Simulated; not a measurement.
# Zn4Ag4, PBE: a self-consistent calculation at fixed positions

Program: an electronic-structure code (development build), plane waves with its own PAW datasets. The cell is disordered. It was generated, and needn't be a real material.

## Input

Lengths are in Å, energies in eV and positions fractional. Keys for the starting density, mixing and convergence are left out.

```yaml
crystal:
  lattice:
    - [4.096006, 0.321485, 1.3985]
    - [-1.358516, 5.887147, -0.639183]
    - [0.083044, 0.395436, 5.430174]
  atoms:
    - { symbol: Zn, position: [0.856079, 0.488282, 0.016739] }
    - { symbol: Zn, position: [0.420056, 0.72403, 0.938405] }
    - { symbol: Zn, position: [0.946215, 0.974928, 0.754191] }
    - { symbol: Zn, position: [0.378106, 0.179979, 0.906484] }
    - { symbol: Ag, position: [0.267941, 0.273679, 0.390962] }
    - { symbol: Ag, position: [0.731902, 0.482665, 0.576574] }
    - { symbol: Ag, position: [0.328454, 0.722973, 0.456509] }
    - { symbol: Ag, position: [0.950214, 0.905842, 0.240536] }
kpoints:
  mp_grid: { grid: [5, 3, 4], shift: [0.0, 0.0, 0.5] }
magnetization:
  spin_polarized: false
scf:
  occupations: { method: fermi_dirac }
  lower_state_search: "off"
hamiltonian:
  pseudopotentials: { kind: paw }
  xc: pbe
basis:
  ecutwfc: 420
```

## Result

- Free energy: -43636.5426 eV per cell, -5454.5678 eV per atom (its zero depends on the PAW datasets)
- Energy extrapolated to zero smearing: -43636.5016 eV per cell
- Valence electrons: 124
- k-points at the start of the run: 30
- Spin: not polarised

Electrons near each atom are the smooth valence density's integral over a sphere (radii in Å: Zn 1.40, Ag 1.40). The spheres may overlap, only waves up to 11 Å⁻¹ are summed, and the values aren't ionic charges.

| Atom | Electrons |
|---|---|
| Zn 1 | 11.20 |
| Zn 2 | 11.41 |
| Zn 3 | 11.38 |
| Zn 4 | 11.37 |
| Ag 5 | 18.22 |
| Ag 6 | 18.31 |
| Ag 7 | 18.29 |
| Ag 8 | 18.28 |

Long-wave Fourier components of the smooth valence density, as its integral over the cell times exp(-iG·r), in electrons:

| h k l | d, Å | Re | Im |
|---|---|---|---|
| 0 1 0 | 5.982 | -5.40 | 9.31 |
| 0 0 1 | 5.117 | -12.9 | -4.46 |
| 1 0 0 | 4.020 | 3.42 | -9.14 |
| 0 1 1 | 3.933 | 13.9 | -4.79 |
| 1 0 1 | 3.863 | -9.01 | -1.50 |
| 0 1 -1 | 3.846 | 7.20 | 4.93 |
| 1 -1 0 | 3.636 | 19.5 | -14.1 |
| 1 -1 1 | 3.486 | -1.25 | -11.5 |
| 1 1 0 | 3.101 | 10.7 | -9.91 |
| 1 1 1 | 3.048 | 2.45 | 5.91 |
| 0 2 0 | 2.991 | -3.86 | 8.48 |
| 1 0 -1 | 2.741 | 11.6 | 15.3 |
| 1 -2 0 | 2.624 | 43.4 | 27.3 |
| 1 -1 -1 | 2.623 | -8.45 | 4.71 |

This state isn't known to be the ground state.
